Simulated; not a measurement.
# RuS4TiMo, PBE: a self-consistent calculation at fixed positions

Program: an electronic-structure code (development build), plane waves with its own PAW datasets. The cell is a crystal's, with a point defect. It was generated, and needn't be a real material.

## Input

Lengths are in Å, energies in eV and positions fractional. Keys for the starting density, mixing and convergence are left out.

```yaml
crystal:
  lattice:
    - [0.035561, 3.269424, 0.017859]
    - [3.596863, -1.566486, 5.182555]
    - [2.865519, 0.002804, -5.246206]
  atoms:
    - { symbol: Ru, position: [0.02135, 0.018928, 0.978252] }
    - { symbol: S, position: [0.363142, 0.716456, 0.04284] }
    - { symbol: S, position: [0.669522, 0.280603, 0.002624] }
    - { symbol: S, position: [0.079928, 0.225166, 0.380093] }
    - { symbol: S, position: [0.858487, 0.775439, 0.537785] }
    - { symbol: Ti, position: [0.197144, 0.530565, 0.330332] }
    - { symbol: Mo, position: [0.752491, 0.486032, 0.692853] }
kpoints:
  mp_grid: { grid: [6, 3, 4], shift: [0.5, 0.5, 0.0] }
magnetization:
  spin_polarized: false
scf:
  occupations: { method: fermi_dirac }
  lower_state_search: "off"
hamiltonian:
  pseudopotentials: { kind: paw }
  xc: pbe
basis:
  ecutwfc: 420
```

## Result

- Free energy: -16946.2209 eV per cell, -2420.8887 eV per atom (its zero depends on the PAW datasets)
- Energy extrapolated to zero smearing: -16946.1554 eV per cell
- Valence electrons: 66
- k-points at the start of the run: 36
- Spin: not polarised

Electrons near each atom are the smooth valence density's integral over a sphere (radii in Å: Ru 1.40, S 1.32, Ti 1.40, Mo 1.40). The spheres may overlap, only waves up to 11 Å⁻¹ are summed, and the values aren't ionic charges.

| Atom | Electrons |
|---|---|
| Ru 1 | 15.56 |
| S 2 | 5.43 |
| S 3 | 5.71 |
| S 4 | 5.94 |
| S 5 | 5.79 |
| Ti 6 | 12.01 |
| Mo 7 | 12.75 |

Long-wave Fourier components of the smooth valence density, as its integral over the cell times exp(-iG·r), in electrons:

| h k l | d, Å | Re | Im |
|---|---|---|---|
| 0 1 0 | 5.660 | -8.37 | -0.70 |
| 0 0 1 | 5.349 | 5.60 | 0.33 |
| 0 1 -1 | 5.222 | 19.0 | -3.22 |
| 0 1 1 | 3.233 | 15.0 | -2.21 |
| 1 0 0 | 3.161 | 13.7 | 0.66 |
| 0 2 -1 | 3.149 | 7.42 | -6.32 |
| 1 -1 0 | 3.120 | 5.57 | -0.28 |
| 0 1 -2 | 2.988 | 14.4 | -1.52 |
| 1 -1 1 | 2.868 | 19.1 | 3.12 |
| 1 0 -1 | 2.867 | 16.4 | 0.20 |
| 0 2 0 | 2.830 | 13.7 | -3.72 |
| 0 0 2 | 2.675 | 5.60 | 3.53 |
| 0 2 -2 | 2.611 | -9.07 | -3.99 |
| 1 0 1 | 2.596 | -10.2 | -2.12 |

This state isn't known to be the ground state.
